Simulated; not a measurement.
# Al16P16, LDA: a self-consistent calculation at fixed positions

Program: an electronic-structure code (development build), plane waves with its own PAW datasets. The cell is a crystal's, with a point defect. It was generated, and needn't be a real material.

## Input

Lengths are in Å, energies in eV and positions fractional. Keys for the starting density, mixing and convergence are left out.

```yaml
crystal:
  lattice:
    - [-2.622496, 5.332971, 7.982185]
    - [8.031568, -5.39535, 2.757008]
    - [2.741121, 5.502611, -2.73428]
  atoms:
    - { symbol: Al, position: [0.006957, 0.997171, 0.008984] }
    - { symbol: Al, position: [0.008922, 0.490216, 0.495709] }
    - { symbol: Al, position: [0.121226, 0.691799, 0.057806] }
    - { symbol: Al, position: [0.365588, 0.064655, 0.196282] }
    - { symbol: Al, position: [0.504466, 0.756386, 0.242436] }
    - { symbol: Al, position: [0.756662, 0.129317, 0.37944] }
    - { symbol: P, position: [0.135679, 0.192688, 0.556237] }
    - { symbol: Al, position: [0.251528, 0.368468, 0.121103] }
    - { symbol: Al, position: [0.372787, 0.557291, 0.703614] }
    - { symbol: Al, position: [0.499451, 0.256433, 0.744683] }
    - { symbol: Al, position: [0.640635, 0.439481, 0.321469] }
    - { symbol: Al, position: [0.760899, 0.629301, 0.87409] }
    - { symbol: Al, position: [0.870754, 0.809563, 0.450441] }
    - { symbol: Al, position: [0.245852, 0.874175, 0.620058] }
    - { symbol: Al, position: [0.621653, 0.942297, 0.828449] }
    - { symbol: Al, position: [0.875227, 0.310187, 0.924505] }
    - { symbol: P, position: [0.190624, 0.664146, 0.706266] }
    - { symbol: P, position: [0.303581, 0.846821, 0.287707] }
    - { symbol: P, position: [0.56292, 0.211774, 0.406708] }
    - { symbol: P, position: [0.679153, 0.915048, 0.480761] }
    - { symbol: P, position: [0.946807, 0.281513, 0.60714] }
    - { symbol: Al, position: [0.180745, 0.149879, 0.215092] }
    - { symbol: P, position: [0.321645, 0.354145, 0.795406] }
    - { symbol: P, position: [0.44832, 0.532151, 0.377935] }
    - { symbol: P, position: [0.563196, 0.721509, 0.892001] }
    - { symbol: P, position: [0.673961, 0.40242, 0.960435] }
    - { symbol: P, position: [0.818178, 0.604203, 0.527213] }
    - { symbol: P, position: [0.94581, 0.783148, 0.079996] }
    - { symbol: P, position: [0.06348, 0.97109, 0.643378] }
    - { symbol: P, position: [0.432565, 0.036147, 0.856665] }
    - { symbol: P, position: [0.814146, 0.098695, 0.044968] }
    - { symbol: P, position: [0.064672, 0.476155, 0.179289] }
kpoints:
  mp_grid: { grid: [2, 2, 3], shift: [0.5, 0.5, 0.5] }
magnetization:
  spin_polarized: false
scf:
  occupations: { method: cold, width: 0.0604 }
  lower_state_search: "off"
hamiltonian:
  pseudopotentials: { kind: paw }
  xc: lda
basis:
  ecutwfc: 420
```

## Result

- Free energy: -19832.5878 eV per cell, -619.7684 eV per atom (its zero depends on the PAW datasets)
- Energy extrapolated to zero smearing: -19832.5878 eV per cell
- Valence electrons: 128
- k-points at the start of the run: 6
- Spin: not polarised

Electrons near each atom are the smooth valence density's integral over a sphere (radii in Å: Al 1.40, P 1.39). The spheres may overlap, only waves up to 11 Å⁻¹ are summed, and the values aren't ionic charges.

| Atom | Electrons |
|---|---|
| Al 1 | 2.49 |
| Al 2 | 2.50 |
| Al 3 | 2.45 |
| Al 4 | 2.51 |
| Al 5 | 2.21 |
| Al 6 | 2.47 |
| P 7 | 4.57 |
| Al 8 | 2.35 |
| Al 9 | 2.61 |
| Al 10 | 2.55 |
| Al 11 | 2.37 |
| Al 12 | 2.37 |
| Al 13 | 2.41 |
| Al 14 | 2.54 |
| Al 15 | 2.43 |
| Al 16 | 2.34 |
| P 17 | 4.80 |
| P 18 | 4.80 |
| P 19 | 4.78 |
| P 20 | 4.75 |
| P 21 | 4.83 |
| Al 22 | 2.74 |
| P 23 | 4.84 |
| P 24 | 4.65 |
| P 25 | 4.80 |
| P 26 | 4.76 |
| P 27 | 4.86 |
| P 28 | 4.89 |
| P 29 | 4.70 |
| P 30 | 4.73 |
| P 31 | 4.77 |
| P 32 | 4.76 |

Long-wave Fourier components of the smooth valence density, as its integral over the cell times exp(-iG·r), in electrons:

| h k l | d, Å | Re | Im |
|---|---|---|---|
| 1 0 0 | 9.541 | 0.64 | -0.63 |
| 0 1 0 | 9.399 | 0.35 | -0.26 |
| 1 -1 0 | 7.914 | 0.03 | -0.09 |
| 0 0 1 | 6.544 | -3.27 | 3.01 |
| 0 1 -1 | 6.073 | -1.25 | 1.34 |
| 1 1 0 | 5.909 | 0.58 | 0.40 |
| 1 0 -1 | 5.558 | -2.80 | 2.05 |
| 1 -1 1 | 5.445 | -2.08 | 1.91 |
| 1 0 1 | 5.248 | 0.26 | 1.25 |
| 0 1 1 | 4.866 | 1.22 | 1.03 |
| 1 1 -1 | 4.853 | -0.60 | 2.62 |
| 2 -1 0 | 4.846 | -0.08 | 0.72 |
| 1 -2 0 | 4.790 | -2.76 | 0.52 |
| 2 0 0 | 4.771 | 1.80 | -1.88 |

This state isn't known to be the ground state.
